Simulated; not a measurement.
# KF6As, a composed functional: a self-consistent calculation at fixed positions

Program: an electronic-structure code (development build), plane waves with its own PAW datasets. The cell is a crystal's, with a point defect. It was generated, and needn't be a real material.

## Input

Lengths are in Å, energies in eV and positions fractional. Keys for the starting density, mixing and convergence are left out.

```yaml
crystal:
  lattice:
    - [3.882024, 2.281374, 2.570005]
    - [-3.529948, 2.006841, 2.276688]
    - [-0.061714, -4.16694, 2.317242]
  atoms:
    - { symbol: K, position: [0.475217, 0.491212, 0.54484] }
    - { symbol: F, position: [0.954611, 0.066556, 0.011291] }
    - { symbol: F, position: [0.276991, 0.206085, 0.884322] }
    - { symbol: F, position: [0.877792, 0.275539, 0.203182] }
    - { symbol: F, position: [0.288133, 0.912019, 0.300298] }
    - { symbol: As, position: [0.753109, 0.805838, 0.052166] }
    - { symbol: F, position: [0.10395, 0.766454, 0.743841] }
    - { symbol: F, position: [0.776198, 0.085656, 0.720967] }
kpoints:
  mp_grid: { grid: [4, 4, 4], shift: [0.5, 0.0, 0.5] }
magnetization:
  spin_polarized: false
scf:
  occupations: { method: fermi_dirac, width: 0.1437 }
  lower_state_search: "off"
hamiltonian:
  pseudopotentials: { kind: paw }
  xc: { exchange: { rpw86: 0.79, b88: 0.21 }, correlation: pbe }
basis:
  ecutwfc: 420
```

## Result

- Free energy: -11302.8187 eV per cell, -1412.8523 eV per atom (its zero depends on the PAW datasets)
- Energy extrapolated to zero smearing: -11302.6009 eV per cell
- Valence electrons: 66
- k-points at the start of the run: 32
- Spin: not polarised

Electrons near each atom are the smooth valence density's integral over a sphere (radii in Å: K 1.40, F 0.96, As 1.40). The spheres may overlap, only waves up to 11 Å⁻¹ are summed, and the values aren't ionic charges.

| Atom | Electrons |
|---|---|
| K 1 | 7.90 |
| F 2 | 7.21 |
| F 3 | 6.57 |
| F 4 | 6.79 |
| F 5 | 6.56 |
| As 6 | 14.94 |
| F 7 | 6.52 |
| F 8 | 6.70 |

Long-wave Fourier components of the smooth valence density, as its integral over the cell times exp(-iG·r), in electrons:

| h k l | d, Å | Re | Im |
|---|---|---|---|
| 1 0 0 | 5.058 | 7.35 | 6.96 |
| 0 0 1 | 4.656 | 14.1 | 2.43 |
| 0 1 0 | 4.558 | 15.2 | 2.54 |
| 1 0 -1 | 3.768 | 7.87 | 10.3 |
| 1 -1 0 | 3.690 | 11.7 | 4.91 |
| 0 1 -1 | 3.539 | 10.8 | 1.55 |
| 1 0 1 | 3.163 | 14.4 | 9.95 |
| 1 1 0 | 3.147 | 7.62 | 1.98 |
| 0 1 1 | 3.033 | 12.8 | 0.53 |
| 1 1 -1 | 2.912 | 3.32 | -2.18 |
| 1 -1 -1 | 2.896 | 10.2 | 0.99 |
| 1 -1 1 | 2.888 | 13.6 | 9.66 |
| 2 0 0 | 2.529 | -13.0 | 9.68 |
| 2 0 -1 | 2.405 | -17.5 | 2.09 |

This state isn't known to be the ground state.
